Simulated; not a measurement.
# Hg6S4Cl4, r2SCAN: a self-consistent calculation at fixed positions

Program: an electronic-structure code (development build), plane waves with its own PAW datasets. The cell is strained, with displaced atoms. It was generated, and needn't be a real material.

## Input

Lengths are in Å, energies in eV and positions fractional. Keys for the starting density, mixing and convergence are left out.

```yaml
crystal:
  lattice:
    - [-4.687753, 4.812742, 4.725212]
    - [4.612527, -4.808249, 4.645493]
    - [4.440946, 4.561442, -4.720719]
  atoms:
    - { symbol: Hg, position: [0.214542, 0.546234, 0.306271] }
    - { symbol: Hg, position: [0.788695, 0.950814, 0.146133] }
    - { symbol: Hg, position: [0.244127, 0.254782, 0.52928] }
    - { symbol: Hg, position: [0.23819, 0.797998, 0.957696] }
    - { symbol: Hg, position: [0.5842, 0.307658, 0.239042] }
    - { symbol: Hg, position: [0.986332, 0.244751, 0.78149] }
    - { symbol: S, position: [0.574951, 0.546118, 0.588689] }
    - { symbol: S, position: [0.458878, 0.966055, 0.917204] }
    - { symbol: S, position: [0.005542, 0.53414, 0.009057] }
    - { symbol: S, position: [0.982021, 0.905642, 0.494963] }
    - { symbol: Cl, position: [0.995991, 0.011292, 0.990046] }
    - { symbol: Cl, position: [0.512285, 0.97804, 0.480316] }
    - { symbol: Cl, position: [0.503237, 0.47615, 0.994814] }
    - { symbol: Cl, position: [0.947052, 0.400307, 0.44621] }
kpoints:
  mp_grid: { grid: [3, 3, 3], shift: [0.5, 0.0, 0.5] }
magnetization:
  spin_polarized: false
scf:
  occupations: { method: fermi_dirac, width: 0.1282 }
  lower_state_search: "off"
hamiltonian:
  pseudopotentials: { kind: paw }
  xc: r2scan
basis:
  ecutwfc: 500
```

## Result

- Free energy: -90926.7600 eV per cell, -6494.7686 eV per atom (its zero depends on the PAW datasets)
- Energy extrapolated to zero smearing: -90926.7565 eV per cell
- Valence electrons: 172
- k-points at the start of the run: 14
- Spin: not polarised

Electrons near each atom are the smooth valence density's integral over a sphere (radii in Å: Hg 1.40, S 1.32, Cl 1.28). The spheres may overlap, only waves up to 11 Å⁻¹ are summed, and the values aren't ionic charges.

| Atom | Electrons |
|---|---|
| Hg 1 | 18.43 |
| Hg 2 | 18.39 |
| Hg 3 | 18.38 |
| Hg 4 | 18.78 |
| Hg 5 | 18.44 |
| Hg 6 | 18.50 |
| S 7 | 4.97 |
| S 8 | 5.57 |
| S 9 | 5.37 |
| S 10 | 4.96 |
| Cl 11 | 6.21 |
| Cl 12 | 6.13 |
| Cl 13 | 6.14 |
| Cl 14 | 6.20 |

Long-wave Fourier components of the smooth valence density, as the integral over the cell of the density times exp(-iG·r), in electrons:

| h k l | d, Å | Re | Im |
|---|---|---|---|
| 1 -1 0 | 6.686 | -2.29 | 23.9 |
| 1 0 0 | 6.624 | 12.6 | -21.0 |
| 0 1 -1 | 6.622 | 12.6 | 18.1 |
| 1 0 -1 | 6.561 | -8.43 | -7.96 |
| 0 1 0 | 6.454 | -0.43 | -22.3 |
| 0 0 1 | 6.338 | 9.23 | -20.5 |
| 1 1 -1 | 4.685 | -19.1 | 9.88 |
| 1 -1 1 | 4.682 | -22.5 | 2.04 |
| 1 -1 -1 | 4.521 | -12.2 | -6.94 |
| 2 -1 0 | 3.883 | 3.42 | 46.5 |
| 1 -2 1 | 3.860 | -8.68 | -38.9 |
| 2 0 -1 | 3.859 | 16.1 | -18.2 |
| 2 -1 -1 | 3.824 | -30.5 | 49.9 |
| 0 2 -1 | 3.815 | -1.85 | 36.8 |

This state isn't known to be the ground state.
